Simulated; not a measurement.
# ZnAl2Se4, B3LYP: a self-consistent calculation at fixed positions

Program: an electronic-structure code (development build), plane waves with its own PAW datasets. The cell is strained, with displaced atoms. It was generated, and needn't be a real material.

## Input

Lengths are in Å, energies in eV and positions fractional. Keys for the starting density, mixing and convergence are left out.

```yaml
crystal:
  lattice:
    - [0.156772, 5.382157, 0.057281]
    - [5.625504, 0.156772, -0.078236]
    - [2.968621, 2.712735, -5.485067]
  atoms:
    - { symbol: Zn, position: [0.988167, 0.99034, 0.006349] }
    - { symbol: Al, position: [0.754594, 0.235074, 0.500205] }
    - { symbol: Se, position: [0.382804, 0.406905, 0.738775] }
    - { symbol: Se, position: [0.602693, 0.12469, 0.253246] }
    - { symbol: Se, position: [0.880667, 0.864055, 0.739552] }
    - { symbol: Se, position: [0.139779, 0.626236, 0.255757] }
    - { symbol: Al, position: [0.502881, 0.495724, 0.000842] }
kpoints:
  mp_grid: { grid: [2, 2, 2], shift: [0, 0, 0] }
magnetization:
  spin_polarized: false
scf:
  occupations: { method: fermi_dirac }
hamiltonian:
  pseudopotentials: { kind: paw }
  xc: b3lyp
basis:
  ecutwfc: 420
```

## Result

The hybrid ran on the mesh above. Its free energy and density were then corrected to a 4×4×4 mesh, by adding the change that a BLYP run showed between the two meshes.

- Free energy: -26332.8203 eV per cell, -3761.8315 eV per atom (its zero depends on the PAW datasets)
- Valence electrons: 82
- k-points at the start of the run: 8
- Spin: not polarised

Electrons near each atom are the smooth valence density's integral over a sphere (radii in Å: Zn 1.40, Al 1.40, Se 1.40). The spheres may overlap, only waves up to 11 Å⁻¹ are summed, and the values aren't ionic charges.

| Atom | Electrons |
|---|---|
| Zn 1 | 11.32 |
| Al 2 | 2.22 |
| Se 3 | 15.16 |
| Se 4 | 15.28 |
| Se 5 | 15.27 |
| Se 6 | 15.22 |
| Al 7 | 2.46 |

Long-wave Fourier components of the smooth valence density, as its integral over the cell times exp(-iG·r), in electrons:

| h k l | d, Å | Re | Im |
|---|---|---|---|
| 0 0 1 | 5.472 | 7.78 | -0.45 |
| 0 1 1 | 5.057 | 6.28 | -1.17 |
| 0 1 0 | 4.939 | 6.48 | 1.97 |
| 1 0 0 | 4.867 | 6.37 | 0.04 |
| 1 0 1 | 4.782 | 6.15 | 1.27 |
| 1 1 1 | 4.000 | 9.47 | 1.68 |
| 1 -1 0 | 3.776 | 9.24 | 0.12 |
| 1 1 2 | 3.235 | 9.85 | -45.0 |
| 1 1 0 | 3.223 | 11.9 | 46.6 |
| 1 -1 -1 | 3.160 | 10.1 | -44.6 |
| 0 1 2 | 3.101 | 9.95 | -2.73 |
| 1 -1 1 | 3.058 | 7.53 | 43.6 |
| 1 0 -1 | 3.050 | 9.91 | -0.88 |
| 0 1 -1 | 3.020 | 10.4 | 2.88 |

This state isn't known to be the ground state.
